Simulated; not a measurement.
# Ge4ErMn6, PBE: a self-consistent calculation at fixed positions

Program: an electronic-structure code (development build), plane waves with its own PAW datasets. The cell is a known structure type with other elements put in, then strained and with its atoms displaced. It was generated, and needn't be a real material.

## Input

Lengths are in Å, energies in eV and positions fractional. Keys for the starting density, mixing and convergence are left out.

```yaml
crystal:
  lattice:
    - [5.239, -0.081542, 0.063859]
    - [-2.690118, 4.570513, 0.032776]
    - [0.13003, -2.922771, 6.757741]
  atoms:
    - { symbol: Ge, position: [0.323718, 0.653042, 0.013901] }
    - { symbol: Ge, position: [0.636054, 0.33547, 0.003128] }
    - { symbol: Er, position: [0.937544, 0.956777, 0.981612] }
    - { symbol: Mn, position: [0.553451, 0.641664, 0.300844] }
    - { symbol: Mn, position: [0.643969, 0.198687, 0.303583] }
    - { symbol: Mn, position: [0.117032, 0.686696, 0.311084] }
    - { symbol: Mn, position: [0.334724, 0.283407, 0.67436] }
    - { symbol: Mn, position: [0.86078, 0.248332, 0.665316] }
    - { symbol: Mn, position: [0.407586, 0.844447, 0.669734] }
    - { symbol: Ge, position: [0.168853, 0.219939, 0.37726] }
    - { symbol: Ge, position: [0.836547, 0.743584, 0.619675] }
kpoints:
  mp_grid: { grid: [4, 4, 3], shift: [0.5, 0.5, 0.0] }
magnetization:
  spin_polarized: false
scf:
  occupations: { method: fermi_dirac }
  lower_state_search: "off"
hamiltonian:
  pseudopotentials: { kind: paw }
  xc: pbe
basis:
  ecutwfc: 420
```

## Result

- Free energy: -52658.1182 eV per cell, -4787.1017 eV per atom (its zero depends on the PAW datasets)
- Energy extrapolated to zero smearing: -52657.5962 eV per cell
- Valence electrons: 168
- k-points at the start of the run: 24
- Spin: not polarised

Electrons near each atom are the smooth valence density's integral over a sphere (radii in Å: Ge 1.40, Er 1.40, Mn 1.40). The spheres may overlap, only waves up to 11 Å⁻¹ are summed, and the values aren't ionic charges.

| Atom | Electrons |
|---|---|
| Ge 1 | 13.15 |
| Ge 2 | 13.12 |
| Er 3 | 20.27 |
| Mn 4 | 14.85 |
| Mn 5 | 14.66 |
| Mn 6 | 14.71 |
| Mn 7 | 14.86 |
| Mn 8 | 14.70 |
| Mn 9 | 14.66 |
| Ge 10 | 13.43 |
| Ge 11 | 13.33 |

Long-wave Fourier components of the smooth valence density, as its integral over the cell times exp(-iG·r), in electrons:

| h k l | d, Å | Re | Im |
|---|---|---|---|
| 0 0 1 | 6.797 | -7.33 | -1.96 |
| 1 -1 0 | 4.477 | 7.53 | 4.70 |
| 1 0 0 | 4.401 | -3.83 | 2.50 |
| 0 1 -1 | 4.392 | -1.63 | -5.56 |
| 1 -1 1 | 4.201 | 0.23 | 5.21 |
| 0 1 0 | 4.183 | 2.01 | -0.48 |
| 1 0 -1 | 4.042 | 4.25 | 2.42 |
| 1 0 1 | 3.423 | -0.81 | 10.6 |
| 1 -1 -1 | 3.401 | 5.39 | -4.82 |
| 0 0 2 | 3.399 | -7.06 | -5.55 |
| 0 1 -2 | 3.337 | 3.55 | 6.13 |
| 0 1 1 | 3.075 | 7.77 | 17.4 |
| 1 -1 2 | 3.062 | 19.1 | 3.66 |
| 1 0 -2 | 2.961 | 7.91 | -0.37 |

This state isn't known to be the ground state.
